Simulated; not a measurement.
# Ni5Gd, r2SCAN: a self-consistent calculation at fixed positions

Program: an electronic-structure code (development build), plane waves with its own PAW datasets. The cell is a known structure type with other elements put in, then strained and with its atoms displaced. It was generated, and needn't be a real material.

## Input

Lengths are in Å, energies in eV and positions fractional. Keys for the starting density, mixing and convergence are left out.

```yaml
crystal:
  lattice:
    - [2.483958, 4.194572, -0.028234]
    - [-2.416336, 4.155531, 0.026816]
    - [-0.045986, -0.000684, 4.21705]
  atoms:
    - { symbol: Ni, position: [0.480726, 0.523869, 0.464991], spin: 2.0 }
    - { symbol: Ni, position: [0.527103, 0.966655, 0.502617], spin: 2.0 }
    - { symbol: Ni, position: [0.958671, 0.494539, 0.491452], spin: 2.0 }
    - { symbol: Ni, position: [0.360008, 0.311334, 0.954795], spin: 2.0 }
    - { symbol: Ni, position: [0.665417, 0.655098, 0.03856], spin: 2.0 }
    - { symbol: Gd, position: [0.037112, 0.994002, 0.001917], spin: 7.0 }
kpoints:
  mp_grid: { grid: [4, 4, 4], shift: [0.0, 0.0, 0.5] }
magnetization:
  spin_polarized: true
scf:
  occupations: { method: fermi_dirac, width: 0.0775 }
hamiltonian:
  pseudopotentials: { kind: paw }
  xc: r2scan
basis:
  ecutwfc: 500
```

## Result

- Free energy: -38573.1789 eV per cell, -6428.8632 eV per atom (its zero depends on the PAW datasets)
- Energy extrapolated to zero smearing: -38573.1291 eV per cell
- Valence electrons: 108
- k-points at the start of the run: 32
- Spin: collinear
- Total spin moment of the cell: about 4.7 μB

Electrons near each atom are the smooth valence density's integral over a sphere (radii in Å: Ni 1.38, Gd 1.40). The spheres may overlap, only waves up to 11 Å⁻¹ are summed, and the values aren't ionic charges. The spin moments are the program's own, from other spheres that don't overlap.

| Atom | Electrons | Spin moment, μB |
|---|---|---|
| Ni 1 | 17.95 | -0.67 |
| Ni 2 | 17.92 | -0.67 |
| Ni 3 | 17.89 | -0.67 |
| Ni 4 | 17.72 | -0.50 |
| Ni 5 | 17.96 | -0.46 |
| Gd 6 | 15.73 | 7.06 |

Long-wave Fourier components of the smooth valence density, as its integral over the cell times exp(-iG·r), in electrons:

| h k l | d, Å | Re | Im |
|---|---|---|---|
| 1 0 0 | 4.255 | -20.7 | 3.09 |
| 0 0 1 | 4.216 | -2.93 | -3.50 |
| 0 1 0 | 4.196 | -17.0 | 3.96 |
| 1 1 0 | 4.175 | -15.9 | -8.46 |
| 1 0 -1 | 3.024 | 3.00 | -6.45 |
| 0 1 1 | 3.003 | 18.1 | -0.98 |
| 1 1 -1 | 2.967 | 18.2 | 5.44 |
| 1 0 1 | 2.967 | 14.0 | -4.13 |
| 1 1 1 | 2.966 | 4.90 | -0.61 |
| 0 1 -1 | 2.946 | 4.67 | -9.27 |
| 1 -1 0 | 2.450 | 20.4 | -1.68 |
| 2 1 0 | 2.437 | 21.2 | -13.8 |
| 1 2 0 | 2.403 | 19.9 | 4.89 |
| 1 -1 -1 | 2.139 | 37.1 | -8.59 |

This state isn't known to be the ground state.
